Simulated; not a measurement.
# Mn2In2Ge2, r2SCAN: a self-consistent calculation at fixed positions

Program: an electronic-structure code (development build), plane waves with its own PAW datasets. The cell is a known structure type with other elements put in, then strained and with its atoms displaced. It was generated, and needn't be a real material.

## Input

Lengths are in Å, energies in eV and positions fractional. Keys for the starting density, mixing and convergence are left out.

```yaml
crystal:
  lattice:
    - [4.283646, -0.022599, 0.032185]
    - [-0.022599, 4.210908, -0.052148]
    - [0.048788, -0.079048, 6.610731]
  atoms:
    - { symbol: Mn, position: [0.014055, 0.980925, 0.988848] }
    - { symbol: Mn, position: [0.495617, 0.508161, 0.009313] }
    - { symbol: In, position: [0.523084, 0.992356, 0.73625] }
    - { symbol: In, position: [0.978415, 0.545194, 0.255868] }
    - { symbol: Ge, position: [0.468226, 6.2e-05, 0.261841] }
    - { symbol: Ge, position: [0.01259, 0.509456, 0.720112] }
kpoints:
  mp_grid: { grid: [4, 4, 3], shift: [0.5, 0.0, 0.0] }
magnetization:
  spin_polarized: false
scf:
  occupations: { method: fermi_dirac }
  lower_state_search: "off"
hamiltonian:
  pseudopotentials: { kind: paw }
  xc: r2scan
basis:
  ecutwfc: 500
```

## Result

- Free energy: -27633.8880 eV per cell, -4605.6480 eV per atom (its zero depends on the PAW datasets)
- Energy extrapolated to zero smearing: -27633.7595 eV per cell
- Valence electrons: 84
- k-points at the start of the run: 24
- Spin: not polarised

Electrons near each atom are the smooth valence density's integral over a sphere (radii in Å: Mn 1.40, In 1.40, Ge 1.40). The spheres may overlap, only waves up to 11 Å⁻¹ are summed, and the values aren't ionic charges.

| Atom | Electrons |
|---|---|
| Mn 1 | 14.43 |
| Mn 2 | 14.39 |
| In 3 | 11.50 |
| In 4 | 11.54 |
| Ge 5 | 12.86 |
| Ge 6 | 12.80 |

Long-wave Fourier components of the smooth valence density, as its integral over the cell times exp(-iG·r), in electrons:

| h k l | d, Å | Re | Im |
|---|---|---|---|
| 0 0 1 | 6.609 | 22.8 | -0.07 |
| 1 0 0 | 4.283 | 0.15 | -1.90 |
| 0 1 0 | 4.210 | 0.32 | 5.92 |
| 1 0 1 | 3.619 | -2.12 | 3.94 |
| 0 1 -1 | 3.590 | -0.66 | 4.28 |
| 1 0 -1 | 3.570 | 0.47 | -6.29 |
| 0 1 1 | 3.512 | 1.98 | -0.81 |
| 0 0 2 | 3.304 | -13.8 | -2.78 |
| 1 -1 0 | 3.018 | -12.9 | -4.74 |
| 1 1 0 | 2.987 | -13.2 | 1.35 |
| 1 -1 1 | 2.775 | 16.7 | -1.61 |
| 1 1 -1 | 2.729 | 25.4 | -0.23 |
| 1 -1 -1 | 2.717 | 28.3 | -0.79 |
| 1 1 1 | 2.715 | 19.9 | 0.02 |

This state isn't known to be the ground state.
